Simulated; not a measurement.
# Pd3Se8P2, a composed functional: a self-consistent calculation at fixed positions

Program: an electronic-structure code (development build), plane waves with its own PAW datasets. The cell is a known structure type with other elements put in, then strained and with its atoms displaced. It was generated, and needn't be a real material.

## Input

Lengths are in Å, energies in eV and positions fractional. Keys for the starting density, mixing and convergence are left out.

```yaml
crystal:
  lattice:
    - [7.289918, -0.015822, -0.106511]
    - [-3.658662, 6.563043, -0.096884]
    - [-0.112791, -0.183587, 7.738675]
  atoms:
    - { symbol: Pd, position: [0.526512, 0.027605, 0.997145] }
    - { symbol: Pd, position: [0.990018, 0.5099, 0.986307] }
    - { symbol: Pd, position: [0.514622, 0.498686, 0.981808] }
    - { symbol: Se, position: [0.177966, 0.824266, 0.181187] }
    - { symbol: Se, position: [0.190825, 0.344471, 0.166264] }
    - { symbol: Se, position: [0.650451, 0.824198, 0.183023] }
    - { symbol: Se, position: [0.834861, 0.172314, 0.844326] }
    - { symbol: Se, position: [0.338014, 0.179909, 0.820367] }
    - { symbol: Se, position: [0.828219, 0.654116, 0.8151] }
    - { symbol: P, position: [0.334805, 0.679502, 0.306127] }
    - { symbol: P, position: [0.673529, 0.333435, 0.698191] }
    - { symbol: Se, position: [0.355831, 0.677009, 0.570326] }
    - { symbol: Se, position: [0.682433, 0.353806, 0.422735] }
kpoints:
  mp_grid: { grid: [3, 3, 3], shift: [0.0, 0.0, 0.0] }
magnetization:
  spin_polarized: false
scf:
  occupations: { method: fermi_dirac, width: 0.0157 }
  lower_state_search: "off"
hamiltonian:
  pseudopotentials: { kind: paw }
  xc:
    exchange: { pbe: { weight: 1.0, kappa: 1.125, mu: 0.1052 } }
    correlation: lyp
basis:
  ecutwfc: 420
```

## Result

- Free energy: -65381.5965 eV per cell, -5029.3536 eV per atom (its zero depends on the PAW datasets)
- Energy extrapolated to zero smearing: -65381.5965 eV per cell
- Valence electrons: 192
- k-points at the start of the run: 14
- Spin: not polarised

Electrons near each atom are the smooth valence density's integral over a sphere (radii in Å: Pd 1.40, Se 1.40, P 1.39). The spheres may overlap, only waves up to 11 Å⁻¹ are summed, and the values aren't ionic charges.

| Atom | Electrons |
|---|---|
| Pd 1 | 17.29 |
| Pd 2 | 17.39 |
| Pd 3 | 17.37 |
| Se 4 | 15.13 |
| Se 5 | 14.90 |
| Se 6 | 15.02 |
| Se 7 | 15.15 |
| Se 8 | 15.04 |
| Se 9 | 15.20 |
| P 10 | 5.19 |
| P 11 | 4.88 |
| Se 12 | 15.11 |
| Se 13 | 15.01 |

Long-wave Fourier components of the smooth valence density, as its integral over the cell times exp(-iG·r), in electrons:

| h k l | d, Å | Re | Im |
|---|---|---|---|
| 0 0 1 | 7.730 | 60.7 | 2.53 |
| 0 1 0 | 6.550 | -25.8 | -0.42 |
| 1 -1 0 | 6.383 | -20.5 | -2.93 |
| 1 0 0 | 6.354 | -25.0 | 5.25 |
| 0 1 -1 | 5.116 | -15.7 | -3.69 |
| 1 0 -1 | 5.029 | 21.4 | 1.74 |
| 1 -1 -1 | 4.929 | -15.5 | -3.49 |
| 1 -1 1 | 4.915 | 18.9 | 1.11 |
| 0 1 1 | 4.886 | 20.9 | -9.29 |
| 1 0 1 | 4.796 | -13.5 | 4.10 |
| 0 0 2 | 3.865 | 8.25 | 7.43 |
| 1 -2 0 | 3.754 | -8.49 | 8.34 |
| 1 1 0 | 3.737 | -7.81 | -2.18 |
| 2 -1 0 | 3.644 | -8.53 | -8.41 |

This state isn't known to be the ground state.
